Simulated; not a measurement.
# W2BiCuTe8, PBE: a self-consistent calculation at fixed positions

Program: an electronic-structure code (development build), plane waves with its own PAW datasets. The cell is a known structure type with other elements put in, then strained and with its atoms displaced. It was generated, and needn't be a real material.

## Input

Lengths are in Å, energies in eV and positions fractional. Keys for the starting density, mixing and convergence are left out.

```yaml
crystal:
  lattice:
    - [8.395891, 0.054889, -0.049727]
    - [-2.862837, 7.752535, 0.013883]
    - [-0.280737, -2.861753, 6.322911]
  atoms:
    - { symbol: W, position: [0.031957, 0.627872, 0.386926] }
    - { symbol: W, position: [0.402478, 0.583114, 0.894775] }
    - { symbol: Bi, position: [0.727356, 0.09906, 0.648926] }
    - { symbol: Cu, position: [0.228685, 0.105682, 0.13625] }
    - { symbol: Te, position: [0.153074, 0.779778, 0.175457] }
    - { symbol: Te, position: [0.939313, 0.852755, 0.628655] }
    - { symbol: Te, position: [0.811837, 0.355968, 0.124204] }
    - { symbol: Te, position: [0.216839, 0.387452, 0.114997] }
    - { symbol: Te, position: [0.483164, 0.347349, 0.622499] }
    - { symbol: Te, position: [0.665999, 0.829342, 0.100763] }
    - { symbol: Te, position: [0.045938, 0.410818, 0.6205] }
    - { symbol: Te, position: [0.378169, 0.804742, 0.690754] }
kpoints:
  mp_grid: { grid: [3, 3, 3], shift: [0.0, 0.5, 0.5] }
magnetization:
  spin_polarized: false
scf:
  occupations: { method: fermi_dirac }
  lower_state_search: "off"
hamiltonian:
  pseudopotentials: { kind: paw }
  xc: pbe
basis:
  ecutwfc: 420
```

## Result

- Free energy: -95625.6523 eV per cell, -7968.8044 eV per atom (its zero depends on the PAW datasets)
- Energy extrapolated to zero smearing: -95625.5473 eV per cell
- Valence electrons: 190
- k-points at the start of the run: 14
- Spin: not polarised

Electrons near each atom are the smooth valence density's integral over a sphere (radii in Å: W 1.40, Bi 1.40, Cu 1.40, Te 1.40). The spheres may overlap, only waves up to 11 Å⁻¹ are summed, and the values aren't ionic charges.

| Atom | Electrons |
|---|---|
| W 1 | 12.91 |
| W 2 | 12.52 |
| Bi 3 | 12.66 |
| Cu 4 | 18.26 |
| Te 5 | 14.32 |
| Te 6 | 14.24 |
| Te 7 | 14.26 |
| Te 8 | 14.14 |
| Te 9 | 14.13 |
| Te 10 | 14.24 |
| Te 11 | 14.05 |
| Te 12 | 14.07 |

Long-wave Fourier components of the smooth valence density, as its integral over the cell times exp(-iG·r), in electrons:

| h k l | d, Å | Re | Im |
|---|---|---|---|
| 1 0 0 | 7.736 | 14.5 | -25.0 |
| 0 1 0 | 7.079 | -11.6 | 7.94 |
| 1 -1 0 | 6.658 | -10.8 | 10.3 |
| 0 0 1 | 6.320 | 7.53 | -1.09 |
| 0 1 -1 | 6.137 | 2.52 | -2.33 |
| 1 0 -1 | 5.458 | -0.07 | 9.98 |
| 1 -1 1 | 5.175 | -5.92 | 12.1 |
| 1 1 -1 | 4.509 | 11.2 | -53.1 |
| 1 0 1 | 4.475 | -26.4 | -36.2 |
| 1 1 0 | 4.438 | -1.19 | 14.0 |
| 1 -1 -1 | 4.158 | 36.5 | 12.6 |
| 2 -1 0 | 4.131 | -27.4 | -27.3 |
| 0 1 1 | 3.970 | -0.95 | -3.21 |
| 1 -2 1 | 3.933 | 19.3 | -30.9 |

This state isn't known to be the ground state.
